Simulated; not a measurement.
# GeMnF6, PBE +U: a self-consistent calculation at fixed positions

Program: an electronic-structure code (development build), plane waves with its own PAW datasets. The cell is a known structure type with other elements put in, then strained and with its atoms displaced. It was generated, and needn't be a real material.

## Input

Lengths are in Å, energies in eV and positions fractional. Keys for the starting density, mixing and convergence are left out.

```yaml
crystal:
  lattice:
    - [2.573828, 4.441323, -0.076933]
    - [-2.529781, 4.415892, 0.031904]
    - [-0.109477, -2.975049, 4.594717]
  atoms:
    - { symbol: Ge, position: [0.940736, 0.027607, 0.956829] }
    - { symbol: Mn, position: [0.556055, 0.493943, 0.544826] }
    - { symbol: F, position: [0.350977, 0.855676, 0.260025] }
    - { symbol: F, position: [0.978243, 0.370855, 0.208687] }
    - { symbol: F, position: [0.821144, 0.015248, 0.299272] }
    - { symbol: F, position: [0.571271, 0.224965, 0.714843] }
    - { symbol: F, position: [0.923873, 0.624619, 0.680563] }
    - { symbol: F, position: [0.169306, 0.988004, 0.722718] }
kpoints:
  mp_grid: { grid: [4, 4, 4], shift: [0.0, 0.5, 0.5] }
magnetization:
  spin_polarized: true
scf:
  occupations: { method: fermi_dirac }
hamiltonian:
  pseudopotentials: { kind: paw }
  xc: pbe
  hubbard:
    projectors: all-electron-ortho-atomic
    sites: [{ species: Mn, l: d, u: 3.46, j: 0.51 }]
basis:
  ecutwfc: 420
```

## Result

- Free energy: -13042.7353 eV per cell, -1630.3419 eV per atom (its zero depends on the PAW datasets)
- Energy extrapolated to zero smearing: -13042.7353 eV per cell
- Valence electrons: 71
- k-points at the start of the run: 32
- Spin: collinear
- Total spin moment of the cell: about 5.0 μB

Electrons near each atom are the smooth valence density's integral over a sphere (radii in Å: Ge 1.40, Mn 1.40, F 0.96). The spheres may overlap, only waves up to 11 Å⁻¹ are summed, and the values aren't ionic charges. The spin moments are the program's own, from other spheres that don't overlap.

| Atom | Electrons | Spin moment, μB |
|---|---|---|
| Ge 1 | 14.16 | 0.00 |
| Mn 2 | 13.90 | 4.02 |
| F 3 | 6.66 | 0.01 |
| F 4 | 6.77 | 0.01 |
| F 5 | 6.63 | 0.03 |
| F 6 | 6.79 | 0.03 |
| F 7 | 6.70 | 0.03 |
| F 8 | 6.66 | 0.01 |

Eigenvalues of the Hubbard occupation matrices (spin up; spin down):

- Mn 2 3d: 0.99 0.99 1.00 1.00 1.00; 0.02 0.02 0.03 0.06 0.07

Long-wave Fourier components of the smooth valence density, as its integral over the cell times exp(-iG·r), in electrons:

| h k l | d, Å | Re | Im |
|---|---|---|---|
| 0 0 1 | 4.577 | -6.77 | 5.92 |
| 0 1 0 | 4.230 | 7.51 | -3.79 |
| 1 1 -1 | 4.226 | 6.62 | -2.67 |
| 1 0 0 | 4.173 | 7.09 | 9.57 |
| 1 0 -1 | 3.799 | 19.8 | 0.44 |
| 1 1 0 | 3.705 | 21.5 | -4.54 |
| 0 1 -1 | 3.654 | 15.9 | -0.17 |
| 0 1 1 | 2.749 | 17.5 | -5.22 |
| 1 1 -2 | 2.726 | 18.2 | -2.47 |
| 1 0 1 | 2.662 | 15.4 | -4.01 |
| 2 1 -1 | 2.566 | 10.6 | -1.03 |
| 1 -1 0 | 2.550 | 6.60 | -4.76 |
| 1 2 -1 | 2.544 | -1.39 | -2.63 |
| 1 0 -2 | 2.380 | -4.04 | 0.70 |

This state isn't known to be the ground state.
